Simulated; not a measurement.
# F2Au2Rb2, PBEsol with spin-orbit coupling: a self-consistent calculation at fixed positions

Program: an electronic-structure code (development build), plane waves with its own PAW datasets. The cell is a known structure type with other elements put in, then strained and with its atoms displaced. It was generated, and needn't be a real material.

## Input

Lengths are in Å, energies in eV and positions fractional. Keys for the starting density, mixing and convergence are left out.

```yaml
crystal:
  lattice:
    - [5.423658, 0.025751, -0.076909]
    - [0.022029, 4.54801, -0.081254]
    - [-0.09335, -0.115288, 6.574119]
  atoms:
    - { symbol: F, position: [0.25407, 0.996581, 0.303205] }
    - { symbol: F, position: [0.752617, 0.008478, 0.701833] }
    - { symbol: Au, position: [0.991523, 0.005907, 0.0085] }
    - { symbol: Au, position: [0.50469, 0.003237, 0.005861] }
    - { symbol: Rb, position: [0.250039, 0.495706, 0.711074] }
    - { symbol: Rb, position: [0.751847, 0.490266, 0.295874] }
kpoints:
  mp_grid: { grid: [4, 4, 3], shift: [0.5, 0.5, 0.0] }
magnetization:
  noncollinear: true
  spin_orbit: true
scf:
  occupations: { method: gaussian, width: 0.0186 }
hamiltonian:
  pseudopotentials: { kind: paw_fr }
  xc: pbesol
basis:
  ecutwfc: 420
```

## Result

- Free energy: -34122.9347 eV per cell, -5687.1558 eV per atom (its zero depends on the PAW datasets)
- Energy extrapolated to zero smearing: -34122.9347 eV per cell
- Valence electrons: 70
- k-points at the start of the run: 24
- Spin: spinor wavefunctions, with every site's spin moment under 0.01 μB

Electrons near each atom are the smooth valence density's integral over a sphere (radii in Å: F 0.96, Au 1.40, Rb 1.40). The spheres may overlap, only waves up to 11 Å⁻¹ are summed, and the values aren't ionic charges.

| Atom | Electrons |
|---|---|
| F 1 | 6.59 |
| F 2 | 6.59 |
| Au 3 | 17.77 |
| Au 4 | 17.80 |
| Rb 5 | 7.45 |
| Rb 6 | 7.46 |

Long-wave Fourier components of the smooth valence density, as its integral over the cell times exp(-iG·r), in electrons:

| h k l | d, Å | Re | Im |
|---|---|---|---|
| 0 0 1 | 6.569 | 26.0 | -1.38 |
| 1 0 0 | 5.422 | -0.04 | 1.38 |
| 0 1 0 | 4.546 | 31.2 | -1.62 |
| 1 0 -1 | 4.240 | 0.58 | 1.23 |
| 1 0 1 | 4.125 | -0.84 | 1.10 |
| 0 1 -1 | 3.801 | 26.4 | 0.64 |
| 0 1 1 | 3.678 | 26.3 | -1.85 |
| 1 1 0 | 3.499 | 0.48 | 0.88 |
| 1 -1 0 | 3.468 | -0.80 | 1.34 |
| 0 0 2 | 3.284 | 7.94 | -1.64 |
| 1 1 -1 | 3.148 | 18.9 | 1.30 |
| 1 -1 1 | 3.078 | -18.6 | 1.81 |
| 1 -1 -1 | 3.056 | 18.7 | 1.26 |
| 1 1 1 | 3.032 | -18.6 | 1.01 |

This state isn't known to be the ground state.
